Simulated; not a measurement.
# GeS4, B3LYP5: a self-consistent calculation at fixed positions

Program: an electronic-structure code (development build), plane waves with its own PAW datasets. The system is an isolated atom, molecule or cluster in a periodic box.

## Input

Lengths are in Å, energies in eV and positions fractional. Keys for the starting density, mixing and convergence are left out.

```yaml
crystal:
  lattice:
    - [12.440994, 0.0, 0.0]
    - [0.0, 12.440994, 0.0]
    - [0.0, 0.0, 12.440994]
  atoms:
    - { symbol: Ge, position: [0.5, 0.5, 0.5] }
    - { symbol: S, position: [0.599047651, 0.599047651, 0.599047651] }
    - { symbol: S, position: [0.599047651, 0.400952349, 0.400952349] }
    - { symbol: S, position: [0.400952349, 0.599047651, 0.400952349] }
    - { symbol: S, position: [0.400952349, 0.400952349, 0.599047651] }
kpoints:
  mp_grid: { grid: [1, 1, 1], shift: [0, 0, 0] }
magnetization:
  spin_polarized: false
scf:
  occupations: { method: gaussian, width: 0.0389 }
hamiltonian:
  pseudopotentials: { kind: paw }
  xc: b3lyp5
basis:
  ecutwfc: 420
```

## Result

- Free energy: -7916.2878 eV per cell, -1583.2576 eV per atom (its zero depends on the PAW datasets)
- Valence electrons: 38
- Spin: not polarised

Electrons near each atom are the smooth valence density's integral over a sphere (radii in Å: Ge 1.40, S 1.32). The spheres may overlap, only waves up to 11 Å⁻¹ are summed, and the values aren't ionic charges.

| Atom | Electrons |
|---|---|
| Ge 1 | 13.80 |
| S 2 | 5.09 |
| S 3 | 5.09 |
| S 4 | 5.09 |
| S 5 | 5.09 |

Long-wave Fourier components of the smooth valence density, as its integral over the cell times exp(-iG·r), in electrons:

| h k l | d, Å | Re | Im |
|---|---|---|---|
| 0 0 1 | 12.441 | -32.1 | 0.00 |
| 0 1 0 | 12.441 | -32.1 | 0.00 |
| 1 0 0 | 12.441 | -32.1 | 0.00 |
| 0 1 1 | 8.797 | 27.5 | 0.00 |
| 0 1 -1 | 8.797 | 27.5 | 0.00 |
| 1 0 1 | 8.797 | 27.5 | 0.00 |
| 1 0 -1 | 8.797 | 27.5 | 0.00 |
| 1 1 0 | 8.797 | 27.5 | 0.00 |
| 1 -1 0 | 8.797 | 27.5 | 0.00 |
| 1 1 1 | 7.183 | -23.8 | -4.06 |
| 1 1 -1 | 7.183 | -23.8 | 4.06 |
| 1 -1 1 | 7.183 | -23.8 | 4.06 |
| 1 -1 -1 | 7.183 | -23.8 | -4.06 |
| 0 0 2 | 6.221 | 18.8 | 0.00 |

This state isn't known to be the ground state.
